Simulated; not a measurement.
# Te4Sb2Ag2, a composed functional: a self-consistent calculation at fixed positions

Program: an electronic-structure code (development build), plane waves with its own PAW datasets. The cell is a known structure type with other elements put in, at an estimated volume, with no exact symmetry. It was generated, and needn't be a real material.

## Input

Lengths are in Å, energies in eV and positions fractional. Keys for the starting density, mixing and convergence are left out.

```yaml
crystal:
  lattice:
    - [4.31532036, -0.04353816, -6.00069519]
    - [0.00100038, 4.30705242, 0.0314931]
    - [4.34739372, 0.04553892, 6.02337469]
  atoms:
    - { symbol: Te, position: [0.001412, 0.996377, 0.007396] }
    - { symbol: Te, position: [0.503202, 0.996588, 0.498767] }
    - { symbol: Te, position: [0.998262, 0.504144, 0.496102] }
    - { symbol: Te, position: [0.49845, 0.502308, 0.002717] }
    - { symbol: Sb, position: [0.245756, 0.008641, 0.751024] }
    - { symbol: Sb, position: [0.754881, 0.991109, 0.255856] }
    - { symbol: Ag, position: [0.247023, 0.500065, 0.251027] }
    - { symbol: Ag, position: [0.753657, 0.490453, 0.754478] }
kpoints:
  mp_grid: { grid: [3, 4, 3], shift: [0.0, 0.5, 0.0] }
magnetization:
  spin_polarized: false
scf:
  occupations: { method: gaussian, width: 0.0387 }
  lower_state_search: "off"
hamiltonian:
  pseudopotentials: { kind: paw }
  xc: { exchange: slater, correlation: lyp }
basis:
  ecutwfc: 420
```

## Result

- Free energy: -54406.3730 eV per cell, -6800.7966 eV per atom (its zero depends on the PAW datasets)
- Energy extrapolated to zero smearing: -54406.3709 eV per cell
- Valence electrons: 132
- k-points at the start of the run: 18
- Spin: not polarised

Electrons near each atom are the smooth valence density's integral over a sphere (radii in Å: Te 1.40, Sb 1.40, Ag 1.40). The spheres may overlap, only waves up to 11 Å⁻¹ are summed, and the values aren't ionic charges.

| Atom | Electrons |
|---|---|
| Te 1 | 14.03 |
| Te 2 | 14.02 |
| Te 3 | 14.05 |
| Te 4 | 14.03 |
| Sb 5 | 12.98 |
| Sb 6 | 13.01 |
| Ag 7 | 17.92 |
| Ag 8 | 17.90 |

Long-wave Fourier components of the smooth valence density, as the integral over the cell of the density times exp(-iG·r), in electrons:

| h k l | d, Å | Re | Im |
|---|---|---|---|
| 0 0 1 | 7.046 | -0.03 | -1.36 |
| 1 0 0 | 7.011 | 1.48 | 0.17 |
| 1 0 -1 | 6.011 | 8.56 | -0.03 |
| 1 0 1 | 4.331 | -8.32 | -1.08 |
| 0 1 0 | 4.307 | -8.30 | 0.12 |
| 0 1 1 | 3.689 | 1.37 | -0.26 |
| 1 -1 0 | 3.683 | 0.25 | 0.01 |
| 0 1 -1 | 3.660 | -2.62 | -0.06 |
| 1 1 0 | 3.656 | -0.27 | 0.26 |
| 1 0 -2 | 3.645 | 0.03 | 0.41 |
| 2 0 -1 | 3.630 | 0.03 | 1.25 |
| 1 -1 -1 | 3.526 | -5.29 | 0.24 |
| 0 0 2 | 3.523 | -5.34 | 1.16 |
| 2 0 0 | 3.505 | -5.29 | 0.02 |

This state isn't known to be the ground state.
